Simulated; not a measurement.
# CrF6Mg, r2SCAN +U: a self-consistent calculation at fixed positions

Program: an electronic-structure code (development build), plane waves with its own PAW datasets. The cell matches entry 1525281 of the Crystallography Open Database, at 1.009 times its volume per atom.

## Input

Lengths are in Å, energies in eV and positions fractional. Keys for the starting density, mixing and convergence are left out.

```yaml
crystal:
  lattice:
    - [2.55297119, 1.47396351, 4.39385848]
    - [-2.55297119, 1.47396351, 4.39385848]
    - [0.0, -2.94791698, 4.39385848]
  atoms:
    - { symbol: Cr, position: [0.0, 0.0, 0.0] }
    - { symbol: F, position: [0.245, 0.655, 0.86] }
    - { symbol: F, position: [0.86, 0.245, 0.655] }
    - { symbol: F, position: [0.655, 0.86, 0.245] }
    - { symbol: F, position: [0.755, 0.345, 0.14] }
    - { symbol: F, position: [0.14, 0.755, 0.345] }
    - { symbol: F, position: [0.345, 0.14, 0.755] }
    - { symbol: Mg, position: [0.5, 0.5, 0.5] }
kpoints:
  mp_grid: { grid: [4, 4, 4], shift: [0.0, 0.0, 0.0] }
magnetization:
  spin_polarized: true
scf:
  occupations: { method: fermi_dirac }
hamiltonian:
  pseudopotentials: { kind: paw }
  xc: r2scan
  hubbard: { projectors: atomic, sites: [{ species: Cr, l: d, u_eff: 5.95 }] }
basis:
  ecutwfc: 500
```

## Result

- Free energy: -10170.0692 eV per cell, -1271.2586 eV per atom (its zero depends on the PAW datasets)
- Energy extrapolated to zero smearing: -10170.0685 eV per cell
- Valence electrons: 66
- k-points at the start of the run: 14
- Spin: collinear
- Total spin moment of the cell: about 2.0 μB

Electrons near each atom are the smooth valence density's integral over a sphere (radii in Å: Cr 1.40, F 0.96, Mg 1.40). The spheres may overlap, only waves up to 11 Å⁻¹ are summed, and the values aren't ionic charges. The spin moments are the program's own, from other spheres that don't overlap.

| Atom | Electrons | Spin moment, μB |
|---|---|---|
| Cr 1 | 14.63 | 1.86 |
| F 2 | 6.77 | -0.05 |
| F 3 | 6.77 | -0.05 |
| F 4 | 6.77 | -0.05 |
| F 5 | 6.77 | -0.05 |
| F 6 | 6.77 | -0.05 |
| F 7 | 6.77 | -0.05 |
| Mg 8 | 9.95 | 0.00 |

Eigenvalues of the Hubbard occupation matrices (spin up; spin down):

- Cr 1 3d: 0.46 0.51 0.51 0.97 0.97; 0.17 0.17 0.21 0.42 0.42

Long-wave Fourier components of the smooth valence density, as its integral over the cell times exp(-iG·r), in electrons:

| h k l | d, Å | Re | Im |
|---|---|---|---|
| 1 1 1 | 4.394 | 5.23 | 0.00 |
| 0 0 1 | 4.192 | 4.05 | 0.00 |
| 0 1 0 | 4.192 | 4.05 | 0.00 |
| 1 0 0 | 4.192 | 4.05 | 0.00 |
| 0 1 1 | 3.672 | 24.8 | 0.00 |
| 1 0 1 | 3.672 | 24.8 | 0.00 |
| 1 1 0 | 3.672 | 24.8 | 0.00 |
| 1 1 2 | 2.642 | 8.97 | 0.00 |
| 1 2 1 | 2.642 | 8.97 | 0.00 |
| 2 1 1 | 2.642 | 8.97 | 0.00 |
| 0 1 -1 | 2.553 | 1.57 | 0.00 |
| 1 0 -1 | 2.553 | 1.57 | 0.00 |
| 1 -1 0 | 2.553 | 1.57 | 0.00 |
| 1 2 2 | 2.264 | 0.88 | 0.00 |

This state isn't known to be the ground state.
